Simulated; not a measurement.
# RhIr3Sr2, r2SCAN: a self-consistent calculation at fixed positions

Program: an electronic-structure code (development build), plane waves with its own PAW datasets. The cell is a crystal's, with a point defect. It was generated, and needn't be a real material.

## Input

Lengths are in Å, energies in eV and positions fractional. Keys for the starting density, mixing and convergence are left out.

```yaml
crystal:
  lattice:
    - [0.068532, 3.930124, 3.978778]
    - [3.900169, 0.075328, 3.971982]
    - [3.953929, 3.977088, 0.021568]
  atoms:
    - { symbol: Rh, position: [0.631912, 0.596539, 0.636] }
    - { symbol: Ir, position: [0.122292, 0.640626, 0.626234] }
    - { symbol: Ir, position: [0.642862, 0.605196, 0.140705] }
    - { symbol: Ir, position: [0.607723, 0.135816, 0.62656] }
    - { symbol: Sr, position: [0.987427, 0.987181, 0.998129] }
    - { symbol: Sr, position: [0.268902, 0.254328, 0.237541] }
kpoints:
  mp_grid: { grid: [4, 4, 4], shift: [0.5, 0.0, 0.0] }
magnetization:
  spin_polarized: false
scf:
  occupations: { method: fermi_dirac, width: 0.0135 }
  lower_state_search: "off"
hamiltonian:
  pseudopotentials: { kind: paw }
  xc: r2scan
basis:
  ecutwfc: 500
```

## Result

- Free energy: -49373.1771 eV per cell, -8228.8629 eV per atom (its zero depends on the PAW datasets)
- Energy extrapolated to zero smearing: -49373.1757 eV per cell
- Valence electrons: 88
- k-points at the start of the run: 32
- Spin: not polarised

Electrons near each atom are the smooth valence density's integral over a sphere (radii in Å: Rh 1.40, Ir 1.40, Sr 1.40). The spheres may overlap, only waves up to 11 Å⁻¹ are summed, and the values aren't ionic charges.

| Atom | Electrons |
|---|---|
| Rh 1 | 16.25 |
| Ir 2 | 15.91 |
| Ir 3 | 15.92 |
| Ir 4 | 15.93 |
| Sr 5 | 8.16 |
| Sr 6 | 8.16 |

Long-wave Fourier components of the smooth valence density, as its integral over the cell times exp(-iG·r), in electrons:

| h k l | d, Å | Re | Im |
|---|---|---|---|
| 1 1 1 | 4.595 | -13.4 | -8.60 |
| 0 0 1 | 4.562 | -12.0 | 12.4 |
| 1 0 0 | 4.488 | -12.4 | 13.4 |
| 0 1 0 | 4.478 | -14.9 | 10.0 |
| 1 1 0 | 3.965 | 2.39 | 1.36 |
| 1 0 1 | 3.914 | 2.22 | 0.11 |
| 0 1 1 | 3.891 | 0.72 | -0.21 |
| 1 1 2 | 2.804 | 7.48 | 1.86 |
| 2 1 1 | 2.795 | 6.97 | 0.14 |
| 1 2 1 | 2.782 | 7.35 | -2.80 |
| 0 1 -1 | 2.776 | 8.86 | -0.01 |
| 1 0 -1 | 2.772 | 8.82 | 0.67 |
| 1 -1 0 | 2.717 | 8.47 | -7.26 |
| 2 2 1 | 2.398 | 14.8 | -12.4 |

This state isn't known to be the ground state.
